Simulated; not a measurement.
# Sn4Br8, r2SCAN: a self-consistent calculation at fixed positions

Program: an electronic-structure code (development build), plane waves with its own PAW datasets. The cell is a known structure type with other elements put in, at an estimated volume. It was generated, and needn't be a real material.

## Input

Lengths are in Å, energies in eV and positions fractional. Keys for the starting density, mixing and convergence are left out.

```yaml
crystal:
  lattice:
    - [9.393599, 0.0, 0.0]
    - [0.0, 8.006292, 0.0]
    - [0.0, 0.0, 4.73054]
  atoms:
    - { symbol: Sn, position: [0.087, 0.265, 0.25] }
    - { symbol: Sn, position: [0.913, 0.735, 0.75] }
    - { symbol: Sn, position: [0.587, 0.235, 0.75] }
    - { symbol: Sn, position: [0.413, 0.765, 0.25] }
    - { symbol: Br, position: [0.07, 0.86, 0.25] }
    - { symbol: Br, position: [0.93, 0.14, 0.75] }
    - { symbol: Br, position: [0.57, 0.64, 0.75] }
    - { symbol: Br, position: [0.43, 0.36, 0.25] }
    - { symbol: Br, position: [0.83, 0.48, 0.25] }
    - { symbol: Br, position: [0.17, 0.52, 0.75] }
    - { symbol: Br, position: [0.33, 0.02, 0.75] }
    - { symbol: Br, position: [0.67, 0.98, 0.25] }
kpoints:
  mp_grid: { grid: [2, 3, 4], shift: [0.5, 0.0, 0.5] }
magnetization:
  spin_polarized: false
scf:
  occupations: { method: fermi_dirac, width: 0.0398 }
  lower_state_search: "off"
hamiltonian:
  pseudopotentials: { kind: paw }
  xc: r2scan
basis:
  ecutwfc: 500
```

## Result

- Free energy: -46506.8481 eV per cell, -3875.5707 eV per atom (its zero depends on the PAW datasets)
- Energy extrapolated to zero smearing: -46506.8481 eV per cell
- Valence electrons: 112
- k-points at the start of the run: 4
- Spin: not polarised

Electrons near each atom are the smooth valence density's integral over a sphere (radii in Å: Sn 1.40, Br 1.40). The spheres may overlap, only waves up to 11 Å⁻¹ are summed, and the values aren't ionic charges.

| Atom | Electrons |
|---|---|
| Sn 1 | 11.86 |
| Sn 2 | 11.86 |
| Sn 3 | 11.86 |
| Sn 4 | 11.86 |
| Br 5 | 6.09 |
| Br 6 | 6.09 |
| Br 7 | 6.09 |
| Br 8 | 6.09 |
| Br 9 | 6.06 |
| Br 10 | 6.06 |
| Br 11 | 6.06 |
| Br 12 | 6.06 |

Long-wave Fourier components of the smooth valence density, as its integral over the cell times exp(-iG·r), in electrons:

| h k l | d, Å | Re | Im |
|---|---|---|---|
| 1 1 0 | 6.093 | -1.57 | 0.00 |
| 1 -1 0 | 6.093 | -1.57 | 0.00 |
| 2 0 0 | 4.697 | 21.5 | 0.00 |
| 1 0 1 | 4.225 | -12.9 | 0.00 |
| 1 0 -1 | 4.225 | 12.9 | 0.00 |
| 2 1 0 | 4.051 | -22.8 | 0.00 |
| 2 -1 0 | 4.051 | 22.8 | 0.00 |
| 0 2 0 | 4.003 | -25.1 | 0.00 |
| 1 1 1 | 3.737 | -21.8 | 0.00 |
| 1 1 -1 | 3.737 | 21.8 | 0.00 |
| 1 -1 1 | 3.737 | 21.8 | 0.00 |
| 1 -1 -1 | 3.737 | -21.8 | 0.00 |
| 1 2 0 | 3.683 | 6.71 | 0.00 |
| 1 -2 0 | 3.683 | -6.71 | 0.00 |

This state isn't known to be the ground state.
